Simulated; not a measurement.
# K2TeBr6, revPBE: a self-consistent calculation at fixed positions

Program: an electronic-structure code (development build), plane waves with its own PAW datasets. The cell is a known structure type with other elements put in, then strained and with its atoms displaced. It was generated, and needn't be a real material.

## Input

Lengths are in Å, energies in eV and positions fractional. Keys for the starting density, mixing and convergence are left out.

```yaml
crystal:
  lattice:
    - [0.000933, 5.187395, 5.222251]
    - [5.202799, -0.017674, 5.240858]
    - [5.184885, 5.188089, 0.00024]
  atoms:
    - { symbol: K, position: [0.241837, 0.277712, 0.231956] }
    - { symbol: K, position: [0.711905, 0.707947, 0.802637] }
    - { symbol: Te, position: [0.001655, 0.007918, 0.015327] }
    - { symbol: Br, position: [0.750797, 0.210783, 0.207455] }
    - { symbol: Br, position: [0.22967, 0.781029, 0.240643] }
    - { symbol: Br, position: [0.228733, 0.805993, 0.739476] }
    - { symbol: Br, position: [0.714881, 0.281944, 0.776739] }
    - { symbol: Br, position: [0.225592, 0.193999, 0.807723] }
    - { symbol: Br, position: [0.808974, 0.717873, 0.245487] }
kpoints:
  mp_grid: { grid: [3, 3, 3], shift: [0.0, 0.0, 0.0] }
magnetization:
  spin_polarized: false
scf:
  occupations: { method: fermi_dirac }
  lower_state_search: "off"
hamiltonian:
  pseudopotentials: { kind: paw }
  xc: revpbe
basis:
  ecutwfc: 420
```

## Result

- Free energy: -26795.3404 eV per cell, -2977.2600 eV per atom (its zero depends on the PAW datasets)
- Energy extrapolated to zero smearing: -26795.3403 eV per cell
- Valence electrons: 76
- k-points at the start of the run: 14
- Spin: not polarised

Electrons near each atom are the smooth valence density's integral over a sphere (radii in Å: K 1.40, Te 1.40, Br 1.40). The spheres may overlap, only waves up to 11 Å⁻¹ are summed, and the values aren't ionic charges.

| Atom | Electrons |
|---|---|
| K 1 | 7.80 |
| K 2 | 7.80 |
| Te 3 | 15.03 |
| Br 4 | 6.61 |
| Br 5 | 6.28 |
| Br 6 | 6.25 |
| Br 7 | 6.15 |
| Br 8 | 6.51 |
| Br 9 | 6.22 |

Long-wave Fourier components of the smooth valence density, as its integral over the cell times exp(-iG·r), in electrons:

| h k l | d, Å | Re | Im |
|---|---|---|---|
| 0 1 0 | 6.033 | 14.3 | -0.57 |
| 1 1 1 | 6.006 | 20.6 | -0.91 |
| 0 0 1 | 6.006 | 21.2 | -1.75 |
| 1 0 0 | 6.005 | 15.3 | -0.58 |
| 1 1 0 | 5.231 | 10.8 | -5.15 |
| 1 0 1 | 5.197 | 8.75 | -3.63 |
| 0 1 1 | 5.193 | 9.62 | -3.52 |
| 0 1 -1 | 3.693 | 14.2 | -1.70 |
| 1 2 1 | 3.692 | 15.5 | -5.76 |
| 2 1 1 | 3.680 | 14.2 | 2.66 |
| 1 -1 0 | 3.679 | 14.8 | -5.05 |
| 1 0 -1 | 3.679 | 14.3 | 5.90 |
| 1 1 2 | 3.667 | 15.4 | -5.62 |
| 1 2 0 | 3.158 | 16.0 | -1.19 |

This state isn't known to be the ground state.
